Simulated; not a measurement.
# Re8Sc4, r2SCAN with spin-orbit coupling: a self-consistent calculation at fixed positions

Program: an electronic-structure code (development build), plane waves with its own PAW datasets. The cell matches entry 1522214 of the Crystallography Open Database, at 0.991 times its volume per atom.

## Input

Lengths are in Å, energies in eV and positions fractional. Keys for the starting density, mixing and convergence are left out.

```yaml
crystal:
  lattice:
    - [5.255845, 0.0, 0.0]
    - [-2.627922, 4.551695, 0.0]
    - [0.0, 0.0, 8.567296]
  atoms:
    - { symbol: Re, position: [0.0, 0.0, 0.0] }
    - { symbol: Re, position: [0.0, 0.0, 0.5] }
    - { symbol: Sc, position: [0.3333, 0.6667, 0.063] }
    - { symbol: Sc, position: [0.6666, 0.3333, 0.563] }
    - { symbol: Sc, position: [0.3333, 0.6667, 0.437] }
    - { symbol: Sc, position: [0.6667, 0.3334, 0.937] }
    - { symbol: Re, position: [0.833, 0.666, 0.25] }
    - { symbol: Re, position: [0.167, 0.833, 0.75] }
    - { symbol: Re, position: [0.334, 0.167, 0.25] }
    - { symbol: Re, position: [0.167, 0.334, 0.75] }
    - { symbol: Re, position: [0.833, 0.167, 0.25] }
    - { symbol: Re, position: [0.666, 0.833, 0.75] }
kpoints:
  mp_grid: { grid: [4, 4, 2], shift: [0.0, 0.0, 0.5] }
magnetization:
  noncollinear: true
  spin_orbit: true
scf:
  occupations: { method: fermi_dirac, width: 0.0132 }
hamiltonian:
  pseudopotentials: { kind: paw_fr }
  xc: r2scan
basis:
  ecutwfc: 500
```

## Result

- Free energy: -95415.2451 eV per cell, -7951.2704 eV per atom (its zero depends on the PAW datasets)
- Energy extrapolated to zero smearing: -95415.2417 eV per cell
- Valence electrons: 164
- k-points at the start of the run: 10
- Spin: spinor wavefunctions, with every site's spin moment under 0.01 μB

Electrons near each atom are the smooth valence density's integral over a sphere (radii in Å: Re 1.40, Sc 1.40). The spheres may overlap, only waves up to 11 Å⁻¹ are summed, and the values aren't ionic charges.

| Atom | Electrons |
|---|---|
| Re 1 | 13.93 |
| Re 2 | 13.93 |
| Sc 3 | 9.58 |
| Sc 4 | 9.58 |
| Sc 5 | 9.58 |
| Sc 6 | 9.58 |
| Re 7 | 13.94 |
| Re 8 | 13.94 |
| Re 9 | 13.94 |
| Re 10 | 13.94 |
| Re 11 | 13.94 |
| Re 12 | 13.94 |

Long-wave Fourier components of the smooth valence density, as its integral over the cell times exp(-iG·r), in electrons:

| h k l | d, Å | Re | Im |
|---|---|---|---|
| 0 1 0 | 4.552 | 17.3 | 0.00 |
| 1 0 0 | 4.552 | 17.3 | 0.00 |
| 1 -1 0 | 4.552 | 17.2 | -0.01 |
| 0 0 2 | 4.284 | -21.3 | 0.00 |
| 0 1 1 | 4.020 | -7.98 | 0.00 |
| 0 1 -1 | 4.020 | 7.98 | 0.00 |
| 1 0 1 | 4.020 | 7.98 | 0.00 |
| 1 0 -1 | 4.020 | -7.98 | 0.00 |
| 1 -1 1 | 4.020 | -7.98 | 0.00 |
| 1 -1 -1 | 4.020 | 7.98 | 0.00 |
| 0 1 2 | 3.119 | -0.40 | 0.00 |
| 0 1 -2 | 3.119 | -0.40 | 0.00 |
| 1 0 2 | 3.119 | -0.40 | 0.00 |
| 1 0 -2 | 3.119 | -0.40 | 0.00 |

This state isn't known to be the ground state.
